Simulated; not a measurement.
# F6AgSn, a composed functional: a self-consistent calculation at fixed positions

Program: an electronic-structure code (development build), plane waves with its own PAW datasets. The cell is strained, with displaced atoms. It was generated, and needn't be a real material.

## Input

Lengths are in Å, energies in eV and positions fractional. Keys for the starting density, mixing and convergence are left out.

```yaml
crystal:
  lattice:
    - [5.186884, -0.077931, -0.088581]
    - [-2.589679, 4.822034, -0.016953]
    - [0.026009, -2.918229, 5.101547]
  atoms:
    - { symbol: F, position: [0.248149, 0.852343, 0.737835] }
    - { symbol: F, position: [0.747624, 0.142955, 0.27133] }
    - { symbol: F, position: [0.578234, 0.445914, 0.734555] }
    - { symbol: F, position: [0.435639, 0.566076, 0.273362] }
    - { symbol: F, position: [0.865622, 0.126099, 0.73461] }
    - { symbol: F, position: [0.135334, 0.873658, 0.260696] }
    - { symbol: Ag, position: [0.007262, 0.00639, 0.992209] }
    - { symbol: Sn, position: [0.504002, 0.004175, 0.488251] }
kpoints:
  mp_grid: { grid: [3, 3, 2], shift: [0, 0, 0] }
magnetization:
  spin_polarized: false
scf:
  occupations: { method: fermi_dirac }
hamiltonian:
  pseudopotentials: { kind: paw }
  xc: { preset: r2scan0, exx: 0.352 }
basis:
  ecutwfc: 500
```

## Result

The hybrid ran on the mesh above. Its free energy and density were then corrected to a 4×5×4 mesh, by adding the change that an r2SCAN run showed between the two meshes.

- Free energy: -18494.8342 eV per cell, -2311.8543 eV per atom (its zero depends on the PAW datasets)
- Valence electrons: 75
- k-points at the start of the run: 10
- Spin: not polarised

Electrons near each atom are the smooth valence density's integral over a sphere (radii in Å: F 0.96, Ag 1.40, Sn 1.40). The spheres may overlap, only waves up to 11 Å⁻¹ are summed, and the values aren't ionic charges.

| Atom | Electrons |
|---|---|
| F 1 | 6.72 |
| F 2 | 6.78 |
| F 3 | 6.75 |
| F 4 | 6.76 |
| F 5 | 6.76 |
| F 6 | 6.77 |
| Ag 7 | 17.69 |
| Sn 8 | 12.63 |

Long-wave Fourier components of the smooth valence density, as its integral over the cell times exp(-iG·r), in electrons:

| h k l | d, Å | Re | Im |
|---|---|---|---|
| 0 0 1 | 5.064 | 1.17 | 0.07 |
| 0 1 -1 | 4.507 | 1.29 | 0.24 |
| 1 -1 0 | 4.426 | 2.88 | -0.13 |
| 1 0 0 | 4.355 | 1.95 | 0.04 |
| 0 1 0 | 4.121 | 29.1 | -0.29 |
| 1 0 -1 | 3.877 | 26.6 | -3.09 |
| 1 -1 1 | 3.875 | 28.1 | 0.69 |
| 1 -1 -1 | 2.968 | 16.5 | -1.81 |
| 1 0 1 | 2.924 | 18.7 | 0.39 |
| 0 1 -2 | 2.916 | 16.2 | -3.35 |
| 1 -2 1 | 2.731 | 2.13 | 1.69 |
| 1 1 -1 | 2.699 | 9.37 | -2.76 |
| 0 1 1 | 2.612 | 7.01 | -0.35 |
| 2 -1 0 | 2.594 | 1.27 | -0.65 |

This state isn't known to be the ground state.
